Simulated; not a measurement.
# Co4P4, a composed functional: a self-consistent calculation at fixed positions

Program: an electronic-structure code (development build), plane waves with its own PAW datasets. The cell is a known structure type with other elements put in, at an estimated volume. It was generated, and needn't be a real material.

## Input

Lengths are in Å, energies in eV and positions fractional. Keys for the starting density, mixing and convergence are left out.

```yaml
crystal:
  lattice:
    - [5.560628, 0.0, 0.0]
    - [0.0, 5.013945, 0.0]
    - [0.0, 0.0, 3.276308]
  atoms:
    - { symbol: Co, position: [0.25, 0.0, 0.25] }
    - { symbol: Co, position: [0.75, 0.0, 0.75] }
    - { symbol: Co, position: [0.75, 0.5, 0.75] }
    - { symbol: Co, position: [0.25, 0.5, 0.25] }
    - { symbol: P, position: [0.6, 0.25, 0.25] }
    - { symbol: P, position: [0.4, 0.75, 0.75] }
    - { symbol: P, position: [0.1, 0.25, 0.75] }
    - { symbol: P, position: [0.9, 0.75, 0.25] }
kpoints:
  mp_grid: { grid: [2, 3, 4], shift: [0, 0, 0] }
magnetization:
  spin_polarized: false
scf:
  occupations: { method: fermi_dirac }
hamiltonian:
  pseudopotentials: { kind: paw }
  xc:
    exchange: pbe
    correlation: pbe
    exx: { coeff: 0.212, omega: 0.327 }
basis:
  ecutwfc: 420
```

## Result

The hybrid ran on the mesh above. Its free energy and density were then corrected to a 3×4×6 mesh, by adding the change that a PBE run showed between the two meshes.

- Free energy: -23524.0780 eV per cell, -2940.5097 eV per atom (its zero depends on the PAW datasets)
- Valence electrons: 88
- k-points at the start of the run: 12
- Spin: not polarised

Electrons near each atom are the smooth valence density's integral over a sphere (radii in Å: Co 1.39, P 1.39). The spheres may overlap, only waves up to 11 Å⁻¹ are summed, and the values aren't ionic charges.

| Atom | Electrons |
|---|---|
| Co 1 | 17.72 |
| Co 2 | 17.72 |
| Co 3 | 17.72 |
| Co 4 | 17.72 |
| P 5 | 5.08 |
| P 6 | 5.08 |
| P 7 | 5.08 |
| P 8 | 5.08 |

Long-wave Fourier components of the smooth valence density, as its integral over the cell times exp(-iG·r), in electrons:

| h k l | d, Å | Re | Im |
|---|---|---|---|
| 1 0 1 | 2.823 | -45.5 | 0.00 |
| 1 0 -1 | 2.823 | 45.5 | 0.00 |
| 2 0 0 | 2.780 | -46.8 | 0.00 |
| 0 2 0 | 2.507 | 41.5 | 0.00 |
| 1 1 1 | 2.460 | 3.16 | 0.00 |
| 1 1 -1 | 2.460 | -3.16 | 0.00 |
| 1 -1 1 | 2.460 | -3.16 | 0.00 |
| 1 -1 -1 | 2.460 | 3.16 | 0.00 |
| 2 1 0 | 2.432 | -3.64 | 0.00 |
| 2 -1 0 | 2.432 | 3.64 | 0.00 |
| 1 2 1 | 1.874 | -36.4 | 0.00 |
| 1 2 -1 | 1.874 | 36.4 | 0.00 |
| 1 -2 1 | 1.874 | -36.4 | 0.00 |
| 1 -2 -1 | 1.874 | 36.4 | 0.00 |

This state isn't known to be the ground state.
